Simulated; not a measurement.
# TiSe2, HSE06: a self-consistent calculation at fixed positions

Program: an electronic-structure code (development build), plane waves with its own PAW datasets. The cell is a known structure type with other elements put in, at an estimated volume. It was generated, and needn't be a real material.

## Input

Lengths are in Å, energies in eV and positions fractional. Keys for the starting density, mixing and convergence are left out.

```yaml
crystal:
  lattice:
    - [3.520696, 0.0, 0.0]
    - [-1.760348, 3.049016, 0.0]
    - [0.0, 0.0, 6.10254]
  atoms:
    - { symbol: Ti, position: [0.0, 0.0, 0.0] }
    - { symbol: Se, position: [0.3333, 0.6667, 0.25] }
    - { symbol: Se, position: [0.6667, 0.3333, 0.75] }
kpoints:
  mp_grid: { grid: [4, 4, 2], shift: [0, 0, 0] }
magnetization:
  spin_polarized: false
scf:
  occupations: { method: fermi_dirac }
hamiltonian:
  pseudopotentials: { kind: paw }
  xc: hse06
basis:
  ecutwfc: 420
```

## Result

The hybrid ran on the mesh above. Its free energy and density were then corrected to a 6×6×3 mesh, by adding the change that a PBE run showed between the two meshes.

- Free energy: -13443.7499 eV per cell, -4481.2500 eV per atom (its zero depends on the PAW datasets)
- Valence electrons: 44
- k-points at the start of the run: 14
- Spin: not polarised

Electrons near each atom are the smooth valence density's integral over a sphere (radii in Å: Ti 1.40, Se 1.40). The spheres may overlap, only waves up to 11 Å⁻¹ are summed, and the values aren't ionic charges.

| Atom | Electrons |
|---|---|
| Ti 1 | 10.95 |
| Se 2 | 15.15 |
| Se 3 | 15.15 |

Long-wave Fourier components of the smooth valence density, as its integral over the cell times exp(-iG·r), in electrons:

| h k l | d, Å | Re | Im |
|---|---|---|---|
| 0 0 1 | 6.103 | 10.3 | 0.00 |
| 0 0 2 | 3.051 | -14.7 | 0.00 |
| 0 1 0 | 3.049 | -3.76 | 0.00 |
| 1 0 0 | 3.049 | -3.76 | 0.00 |
| 1 -1 0 | 3.049 | -3.77 | 0.00 |
| 0 1 1 | 2.728 | 24.2 | 0.00 |
| 0 1 -1 | 2.728 | -11.1 | 0.00 |
| 1 0 1 | 2.728 | -11.1 | 0.00 |
| 1 0 -1 | 2.728 | 24.2 | 0.00 |
| 1 -1 1 | 2.728 | 24.2 | 0.00 |
| 1 -1 -1 | 2.728 | -11.1 | 0.00 |
| 0 1 2 | 2.157 | 13.6 | 0.00 |
| 0 1 -2 | 2.157 | 13.5 | 0.00 |
| 1 0 2 | 2.157 | 13.5 | 0.00 |

This state isn't known to be the ground state.
